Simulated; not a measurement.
# K2OsBr6I, PBEsol: a self-consistent calculation at fixed positions

Program: an electronic-structure code (development build), plane waves with its own PAW datasets. The cell is a crystal's, with a point defect. It was generated, and needn't be a real material.

## Input

Lengths are in Å, energies in eV and positions fractional. Keys for the starting density, mixing and convergence are left out.

```yaml
crystal:
  lattice:
    - [0.057861, 5.558658, 5.612906]
    - [5.439229, 0.29575, 5.375016]
    - [5.643166, 5.524705, 0.091814]
  atoms:
    - { symbol: K, position: [0.24999, 0.254324, 0.249], spin: 0.0 }
    - { symbol: K, position: [0.758225, 0.745998, 0.751541], spin: 0.0 }
    - { symbol: Os, position: [0.999712, 0.001745, 0.000179], spin: 2.0 }
    - { symbol: Br, position: [0.766446, 0.239755, 0.250474], spin: 0.0 }
    - { symbol: Br, position: [0.246725, 0.761997, 0.228071], spin: 0.0 }
    - { symbol: Br, position: [0.245544, 0.748468, 0.761337], spin: 0.0 }
    - { symbol: Br, position: [0.754494, 0.241229, 0.765122], spin: 0.0 }
    - { symbol: Br, position: [0.239361, 0.244321, 0.758082], spin: 0.0 }
    - { symbol: Br, position: [0.760825, 0.735032, 0.261486], spin: 0.0 }
    - { symbol: I, position: [0.509734, 0.546819, 0.445137], spin: 0.0 }
kpoints:
  mp_grid: { grid: [3, 3, 3], shift: [0.0, 0.5, 0.5] }
magnetization:
  spin_polarized: true
scf:
  occupations: { method: gaussian, width: 0.073 }
hamiltonian:
  pseudopotentials: { kind: paw }
  xc: pbesol
basis:
  ecutwfc: 420
```

## Result

- Free energy: -38137.7577 eV per cell, -3813.7758 eV per atom (its zero depends on the PAW datasets)
- Energy extrapolated to zero smearing: -38137.7432 eV per cell
- Valence electrons: 93
- k-points at the start of the run: 14
- Spin: collinear
- Total spin moment of the cell: about 1.7 μB

Electrons near each atom are the smooth valence density's integral over a sphere (radii in Å: K 1.40, Os 1.40, Br 1.40, I 1.40). The spheres may overlap, only waves up to 11 Å⁻¹ are summed, and the values aren't ionic charges. The spin moments are the program's own, from other spheres that don't overlap.

| Atom | Electrons | Spin moment, μB |
|---|---|---|
| K 1 | 7.76 | 0.00 |
| K 2 | 7.76 | 0.00 |
| Os 3 | 14.49 | 1.16 |
| Br 4 | 6.07 | 0.02 |
| Br 5 | 6.15 | 0.03 |
| Br 6 | 6.05 | 0.02 |
| Br 7 | 6.06 | 0.05 |
| Br 8 | 6.04 | 0.02 |
| Br 9 | 6.17 | 0.01 |
| I 10 | 15.18 | 0.02 |

Long-wave Fourier components of the smooth valence density, as its integral over the cell times exp(-iG·r), in electrons:

| h k l | d, Å | Re | Im |
|---|---|---|---|
| 1 1 1 | 6.465 | 0.40 | 0.01 |
| 1 0 0 | 6.372 | 1.37 | 0.83 |
| 0 0 1 | 6.315 | 1.72 | -4.84 |
| 0 1 0 | 6.009 | 0.06 | 3.95 |
| 0 1 1 | 5.506 | 23.9 | 0.74 |
| 1 1 0 | 5.439 | 23.0 | -5.44 |
| 1 0 1 | 5.381 | 23.2 | 2.65 |
| 2 1 1 | 3.949 | 27.2 | -2.30 |
| 1 1 2 | 3.947 | 26.6 | 3.39 |
| 1 0 -1 | 3.926 | 26.2 | -5.75 |
| 1 2 1 | 3.815 | 26.2 | -4.72 |
| 1 -1 0 | 3.757 | 26.2 | 2.60 |
| 0 1 -1 | 3.712 | 24.2 | -7.24 |
| 0 1 2 | 3.363 | 0.51 | -4.31 |

This state isn't known to be the ground state.
